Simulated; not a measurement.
# Fe2As4, a composed functional: a self-consistent calculation at fixed positions

Program: an electronic-structure code (development build), plane waves with its own PAW datasets. The cell is disordered. It was generated, and needn't be a real material.

## Input

Lengths are in Å, energies in eV and positions fractional. Keys for the starting density, mixing and convergence are left out.

```yaml
crystal:
  lattice:
    - [4.372546, -0.546879, 0.275005]
    - [0.144371, 5.083576, -0.316154]
    - [-1.086366, 0.38554, 4.573147]
  atoms:
    - { symbol: Fe, position: [0.686562, 0.873993, 0.254867] }
    - { symbol: Fe, position: [0.146898, 0.564385, 0.377947] }
    - { symbol: As, position: [0.17854, 0.786934, 0.879572] }
    - { symbol: As, position: [0.643739, 0.543277, 0.774033] }
    - { symbol: As, position: [0.251893, 0.078488, 0.453507] }
    - { symbol: As, position: [0.172616, 0.283627, 0.922375] }
kpoints:
  mp_grid: { grid: [4, 4, 4], shift: [0.0, 0.5, 0.0] }
magnetization:
  spin_polarized: false
scf:
  occupations: { method: fermi_dirac }
  lower_state_search: "off"
hamiltonian:
  pseudopotentials: { kind: paw }
  xc: { exchange: { rpw86: 0.34, rpbe: 0.66 }, correlation: pbe }
basis:
  ecutwfc: 420
```

## Result

- Free energy: -28463.5916 eV per cell, -4743.9319 eV per atom (its zero depends on the PAW datasets)
- Energy extrapolated to zero smearing: -28463.4323 eV per cell
- Valence electrons: 92
- k-points at the start of the run: 32
- Spin: not polarised

Electrons near each atom are the smooth valence density's integral over a sphere (radii in Å: Fe 1.40, As 1.40). The spheres may overlap, only waves up to 11 Å⁻¹ are summed, and the values aren't ionic charges.

| Atom | Electrons |
|---|---|
| Fe 1 | 15.37 |
| Fe 2 | 15.61 |
| As 3 | 14.34 |
| As 4 | 14.07 |
| As 5 | 14.22 |
| As 6 | 14.20 |

Long-wave Fourier components of the smooth valence density, as its integral over the cell times exp(-iG·r), in electrons:

| h k l | d, Å | Re | Im |
|---|---|---|---|
| 0 1 0 | 5.070 | -3.85 | 12.9 |
| 0 0 1 | 4.641 | -0.40 | -0.30 |
| 1 0 0 | 4.324 | 6.09 | -22.4 |
| 1 0 -1 | 3.487 | -2.30 | 4.20 |
| 1 -1 0 | 3.462 | 7.75 | 1.52 |
| 0 1 -1 | 3.428 | -8.57 | 13.1 |
| 0 1 1 | 3.418 | 2.38 | -13.2 |
| 1 1 0 | 3.141 | -14.5 | -3.36 |
| 1 -1 -1 | 2.982 | -14.1 | -3.10 |
| 1 0 1 | 2.916 | 5.39 | 1.42 |
| 1 1 -1 | 2.775 | -11.7 | -20.9 |
| 1 -1 1 | 2.606 | 21.9 | 10.5 |
| 0 2 0 | 2.535 | 3.34 | -1.55 |
| 1 1 1 | 2.457 | 21.3 | 15.5 |

This state isn't known to be the ground state.
